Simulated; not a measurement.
# N4H8ReCl2, PBE: a self-consistent calculation at fixed positions

Program: an electronic-structure code (development build), plane waves with its own PAW datasets. The cell is a known structure type with other elements put in, at an estimated volume. It was generated, and needn't be a real material.

## Input

Lengths are in Å, energies in eV and positions fractional. Keys for the starting density, mixing and convergence are left out.

```yaml
crystal:
  lattice:
    - [4.549642, 4.013506, 0.0]
    - [4.549642, -4.013506, 0.0]
    - [1.148885, 0.0, -4.142749]
  atoms:
    - { symbol: "N", position: [0.2477, 0.8489, 0.6113] }
    - { symbol: "N", position: [0.1511, 0.7523, 0.3887] }
    - { symbol: "N", position: [0.7523, 0.1511, 0.3887] }
    - { symbol: "N", position: [0.8489, 0.2477, 0.6113] }
    - { symbol: H, position: [0.33, 0.988, 0.48] }
    - { symbol: H, position: [0.012, 0.67, 0.52] }
    - { symbol: H, position: [0.67, 0.012, 0.52] }
    - { symbol: H, position: [0.988, 0.33, 0.48] }
    - { symbol: Re, position: [0.0, 0.0, 0.0] }
    - { symbol: Cl, position: [0.283, 0.283, 0.0] }
    - { symbol: Cl, position: [0.717, 0.717, 0.0] }
    - { symbol: H, position: [0.367, 0.729, 0.703] }
    - { symbol: H, position: [0.271, 0.633, 0.297] }
    - { symbol: H, position: [0.633, 0.271, 0.297] }
    - { symbol: H, position: [0.729, 0.367, 0.703] }
kpoints:
  mp_grid: { grid: [3, 3, 4], shift: [0.0, 0.0, 0.5] }
magnetization:
  spin_polarized: false
scf:
  occupations: { method: fermi_dirac }
  lower_state_search: "off"
hamiltonian:
  pseudopotentials: { kind: paw }
  xc: pbe
basis:
  ecutwfc: 420
```

## Result

- Free energy: -14691.6022 eV per cell, -979.4401 eV per atom (its zero depends on the PAW datasets)
- Energy extrapolated to zero smearing: -14691.4907 eV per cell
- Valence electrons: 57
- k-points at the start of the run: 12
- Spin: not polarised

Electrons near each atom are the smooth valence density's integral over a sphere (radii in Å: N 1.02, H 0.66, Re 1.40, Cl 1.28). The spheres may overlap, only waves up to 11 Å⁻¹ are summed, and the values aren't ionic charges.

| Atom | Electrons |
|---|---|
| N 1 | 5.44 |
| N 2 | 5.44 |
| N 3 | 5.44 |
| N 4 | 5.44 |
| H 5 | 0.92 |
| H 6 | 0.92 |
| H 7 | 0.92 |
| H 8 | 0.92 |
| Re 9 | 13.48 |
| Cl 10 | 6.21 |
| Cl 11 | 6.21 |
| H 12 | 0.93 |
| H 13 | 0.93 |
| H 14 | 0.93 |
| H 15 | 0.93 |

Long-wave Fourier components of the smooth valence density, as its integral over the cell times exp(-iG·r), in electrons:

| h k l | d, Å | Re | Im |
|---|---|---|---|
| 0 1 0 | 5.921 | 15.2 | 0.00 |
| 1 0 0 | 5.921 | 15.2 | 0.00 |
| 1 1 0 | 4.384 | 16.4 | 0.00 |
| 0 0 1 | 4.143 | 4.85 | 0.00 |
| 1 -1 0 | 4.013 | 4.03 | 0.00 |
| 0 1 1 | 3.725 | 4.82 | 0.00 |
| 1 0 1 | 3.725 | 4.82 | 0.00 |
| 1 1 1 | 3.517 | -0.54 | 0.00 |
| 0 1 -1 | 3.139 | 3.16 | 0.00 |
| 1 0 -1 | 3.139 | 3.16 | 0.00 |
| 0 2 0 | 2.960 | -7.62 | 0.00 |
| 2 0 0 | 2.960 | -7.62 | 0.00 |
| 1 -1 1 | 2.883 | 23.8 | 0.00 |
| 1 -1 -1 | 2.883 | 23.8 | 0.00 |

This state isn't known to be the ground state.
